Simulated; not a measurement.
# Ru2LiO6Ag3, LDA with spin-orbit coupling: a self-consistent calculation at fixed positions

Program: an electronic-structure code (development build), plane waves with its own PAW datasets. The cell is strained, with displaced atoms. It was generated, and needn't be a real material.

## Input

Lengths are in Å, energies in eV and positions fractional. Keys for the starting density, mixing and convergence are left out.

```yaml
crystal:
  lattice:
    - [2.5725, 4.546802, -0.025308]
    - [2.693348, -4.616697, 0.055527]
    - [1.745064, 0.032563, -6.333632]
  atoms:
    - { symbol: Ru, position: [0.336047, 0.679974, 0.004668] }
    - { symbol: Ru, position: [0.644109, 0.317327, 0.995585] }
    - { symbol: Li, position: [0.010557, 0.020565, 0.998099] }
    - { symbol: O, position: [0.365295, 0.398396, 0.828675] }
    - { symbol: O, position: [0.589119, 0.594892, 0.132756] }
    - { symbol: O, position: [0.703594, 0.05359, 0.856881] }
    - { symbol: O, position: [0.001422, 0.358159, 0.130079] }
    - { symbol: O, position: [0.254527, 0.94969, 0.16778] }
    - { symbol: O, position: [0.084294, 0.71826, 0.828159] }
    - { symbol: Ag, position: [0.803779, 0.170375, 0.483583] }
    - { symbol: Ag, position: [0.163225, 0.819876, 0.522669] }
    - { symbol: Ag, position: [0.533916, 0.47329, 0.477891] }
kpoints:
  mp_grid: { grid: [4, 4, 3], shift: [0.0, 0.5, 0.5] }
magnetization:
  noncollinear: true
  spin_orbit: true
scf:
  occupations: { method: fermi_dirac }
hamiltonian:
  pseudopotentials: { kind: paw_fr }
  xc: lda
basis:
  ecutwfc: 420
```

## Result

- Free energy: -37426.1445 eV per cell, -3118.8454 eV per atom (its zero depends on the PAW datasets)
- Energy extrapolated to zero smearing: -37426.0013 eV per cell
- Valence electrons: 128
- k-points at the start of the run: 24
- Spin: spinor wavefunctions, with every site's spin moment under 0.01 μB

Electrons near each atom are the smooth valence density's integral over a sphere (radii in Å: Ru 1.40, Li 1.40, O 0.95, Ag 1.40). The spheres may overlap, only waves up to 11 Å⁻¹ are summed, and the values aren't ionic charges.

| Atom | Electrons |
|---|---|
| Ru 1 | 16.51 |
| Ru 2 | 15.59 |
| Li 3 | 3.63 |
| O 4 | 5.56 |
| O 5 | 5.72 |
| O 6 | 5.70 |
| O 7 | 5.79 |
| O 8 | 5.59 |
| O 9 | 5.67 |
| Ag 10 | 17.95 |
| Ag 11 | 18.16 |
| Ag 12 | 17.99 |

Long-wave Fourier components of the smooth valence density, as the integral over the cell of the density times exp(-iG·r), in electrons:

| h k l | d, Å | Re | Im |
|---|---|---|---|
| 0 0 1 | 6.343 | -1.22 | -0.48 |
| 1 -1 0 | 4.580 | -16.2 | -7.08 |
| 0 1 0 | 4.503 | -12.3 | -1.85 |
| 1 0 0 | 4.389 | -13.3 | -0.41 |
| 0 1 1 | 4.130 | -11.3 | 4.38 |
| 1 0 1 | 4.082 | -6.60 | -4.23 |
| 1 -1 1 | 3.744 | -5.00 | 4.92 |
| 1 -1 -1 | 3.683 | -6.26 | 10.4 |
| 0 1 -1 | 3.338 | -4.94 | -1.01 |
| 1 0 -1 | 3.270 | -9.98 | -7.34 |
| 0 0 2 | 3.171 | 50.5 | 1.70 |
| 0 1 2 | 2.915 | 0.29 | -3.98 |
| 1 0 2 | 2.913 | -18.0 | 1.84 |
| 1 -2 0 | 2.653 | -29.6 | 3.76 |

This state isn't known to be the ground state.
